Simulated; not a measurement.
# Pb4Os2F2Cl2, PBE: a self-consistent calculation at fixed positions

Program: an electronic-structure code (development build), plane waves with its own PAW datasets. The cell is a known structure type with other elements put in, at an estimated volume. It was generated, and needn't be a real material.

## Input

Lengths are in Å, energies in eV and positions fractional. Keys for the starting density, mixing and convergence are left out.

```yaml
crystal:
  lattice:
    - [-5.816417, 0.0, 0.0]
    - [0.0, -5.821296, 0.0]
    - [0.0, 2.910648, 6.373856]
  atoms:
    - { symbol: Pb, position: [0.77954, 0.89651, 0.29302] }
    - { symbol: Pb, position: [0.22046, 0.39651, 0.29302] }
    - { symbol: Pb, position: [0.77954, 0.60349, 0.70698] }
    - { symbol: Pb, position: [0.22046, 0.10349, 0.70698] }
    - { symbol: Os, position: [0.0, 0.25, 0.5] }
    - { symbol: Os, position: [0.0, 0.75, 0.5] }
    - { symbol: F, position: [0.5, 0.25, 0.5] }
    - { symbol: F, position: [0.5, 0.75, 0.5] }
    - { symbol: Cl, position: [0.7773, 0.25, 0.0] }
    - { symbol: Cl, position: [0.2227, 0.75, 0.0] }
kpoints:
  mp_grid: { grid: [3, 4, 3], shift: [0.5, 0.0, 0.0] }
magnetization:
  spin_polarized: false
scf:
  occupations: { method: fermi_dirac, width: 0.0388 }
  lower_state_search: "off"
hamiltonian:
  pseudopotentials: { kind: paw }
  xc: pbe
basis:
  ecutwfc: 420
```

## Result

- Free energy: -74158.0089 eV per cell, -7415.8009 eV per atom (its zero depends on the PAW datasets)
- Energy extrapolated to zero smearing: -74157.9943 eV per cell
- Valence electrons: 116
- k-points at the start of the run: 14
- Spin: not polarised

Electrons near each atom are the smooth valence density's integral over a sphere (radii in Å: Pb 1.40, Os 1.40, F 0.96, Cl 1.28). The spheres may overlap, only waves up to 11 Å⁻¹ are summed, and the values aren't ionic charges.

| Atom | Electrons |
|---|---|
| Pb 1 | 12.38 |
| Pb 2 | 12.38 |
| Pb 3 | 12.38 |
| Pb 4 | 12.38 |
| Os 5 | 15.73 |
| Os 6 | 15.73 |
| F 7 | 6.66 |
| F 8 | 6.66 |
| Cl 9 | 6.13 |
| Cl 10 | 6.13 |

Long-wave Fourier components of the smooth valence density, as its integral over the cell times exp(-iG·r), in electrons:

| h k l | d, Å | Re | Im |
|---|---|---|---|
| 0 0 1 | 6.374 | -41.9 | 0.00 |
| 1 0 0 | 5.816 | 24.7 | 0.00 |
| 1 0 1 | 4.296 | -12.1 | 0.00 |
| 1 0 -1 | 4.296 | -12.1 | 0.00 |
| 1 1 0 | 3.916 | -12.8 | 0.00 |
| 1 1 -1 | 3.916 | -12.8 | 0.00 |
| 1 -1 0 | 3.916 | 12.8 | 0.00 |
| 1 -1 1 | 3.916 | 12.8 | 0.00 |
| 0 0 2 | 3.187 | 11.5 | 0.00 |
| 1 1 1 | 2.956 | 33.6 | 0.00 |
| 1 1 -2 | 2.956 | 33.6 | 0.00 |
| 1 -1 2 | 2.956 | -33.6 | 0.00 |
| 1 -1 -1 | 2.956 | -33.6 | 0.00 |
| 0 2 -1 | 2.911 | -6.96 | 0.00 |

This state isn't known to be the ground state.
